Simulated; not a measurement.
# Mo2Au4S8, a composed functional: a self-consistent calculation at fixed positions

Program: an electronic-structure code (development build), plane waves with its own PAW datasets. The cell is a known structure type with other elements put in, at an estimated volume. It was generated, and needn't be a real material.

## Input

Lengths are in Å, energies in eV and positions fractional. Keys for the starting density, mixing and convergence are left out.

```yaml
crystal:
  lattice:
    - [0.0, 5.31717141, 5.31717141]
    - [5.31717141, 0.0, 5.31717141]
    - [5.31717141, 5.31717141, 0.0]
  atoms:
    - { symbol: Mo, position: [0.0, 0.0, 0.0] }
    - { symbol: Mo, position: [0.25, 0.25, 0.25] }
    - { symbol: Au, position: [0.625, 0.625, 0.625] }
    - { symbol: Au, position: [0.125, 0.625, 0.625] }
    - { symbol: Au, position: [0.625, 0.625, 0.125] }
    - { symbol: Au, position: [0.625, 0.125, 0.625] }
    - { symbol: S, position: [0.364, 0.364, 0.364] }
    - { symbol: S, position: [0.342, 0.886, 0.886] }
    - { symbol: S, position: [0.364, 0.364, 0.908] }
    - { symbol: S, position: [0.886, 0.342, 0.886] }
    - { symbol: S, position: [0.908, 0.364, 0.364] }
    - { symbol: S, position: [0.886, 0.886, 0.886] }
    - { symbol: S, position: [0.364, 0.908, 0.364] }
    - { symbol: S, position: [0.886, 0.886, 0.342] }
kpoints:
  mp_grid: { grid: [3, 3, 3], shift: [0.0, 0.0, 0.0] }
magnetization:
  spin_polarized: false
scf:
  occupations: { method: methfessel_paxton, width: 0.1797 }
  lower_state_search: "off"
hamiltonian:
  pseudopotentials: { kind: paw }
  xc: { exchange: { slater: 0.43, rpw86: 0.57 }, correlation: lda }
basis:
  ecutwfc: 420
```

## Result

- Free energy: -69661.8545 eV per cell, -4975.8467 eV per atom (its zero depends on the PAW datasets)
- Energy extrapolated to zero smearing: -69661.8542 eV per cell
- Valence electrons: 152
- k-points at the start of the run: 4
- Spin: not polarised

Electrons near each atom are the smooth valence density's integral over a sphere (radii in Å: Mo 1.40, Au 1.40, S 1.32). The spheres may overlap, only waves up to 11 Å⁻¹ are summed, and the values aren't ionic charges.

| Atom | Electrons |
|---|---|
| Mo 1 | 13.61 |
| Mo 2 | 13.61 |
| Au 3 | 17.63 |
| Au 4 | 17.63 |
| Au 5 | 17.63 |
| Au 6 | 17.63 |
| S 7 | 5.51 |
| S 8 | 5.51 |
| S 9 | 5.51 |
| S 10 | 5.51 |
| S 11 | 5.51 |
| S 12 | 5.51 |
| S 13 | 5.51 |
| S 14 | 5.51 |

Long-wave Fourier components of the smooth valence density, as its integral over the cell times exp(-iG·r), in electrons:

| h k l | d, Å | Re | Im |
|---|---|---|---|
| 0 0 1 | 6.140 | -8.86 | 8.86 |
| 0 1 0 | 6.140 | -8.86 | 8.86 |
| 1 0 0 | 6.140 | -8.86 | 8.86 |
| 1 1 1 | 6.140 | -8.86 | -8.86 |
| 0 1 -1 | 3.760 | 19.1 | 0.00 |
| 1 0 -1 | 3.760 | 19.1 | 0.00 |
| 1 1 2 | 3.760 | 19.1 | 0.00 |
| 1 2 1 | 3.760 | 19.1 | 0.00 |
| 1 -1 0 | 3.760 | 19.1 | 0.00 |
| 2 1 1 | 3.760 | 19.1 | 0.00 |
| 0 1 2 | 3.206 | 26.3 | 26.3 |
| 0 2 1 | 3.206 | 26.3 | 26.3 |
| 1 0 2 | 3.206 | 26.3 | 26.3 |
| 1 1 -1 | 3.206 | 26.3 | -26.3 |

This state isn't known to be the ground state.
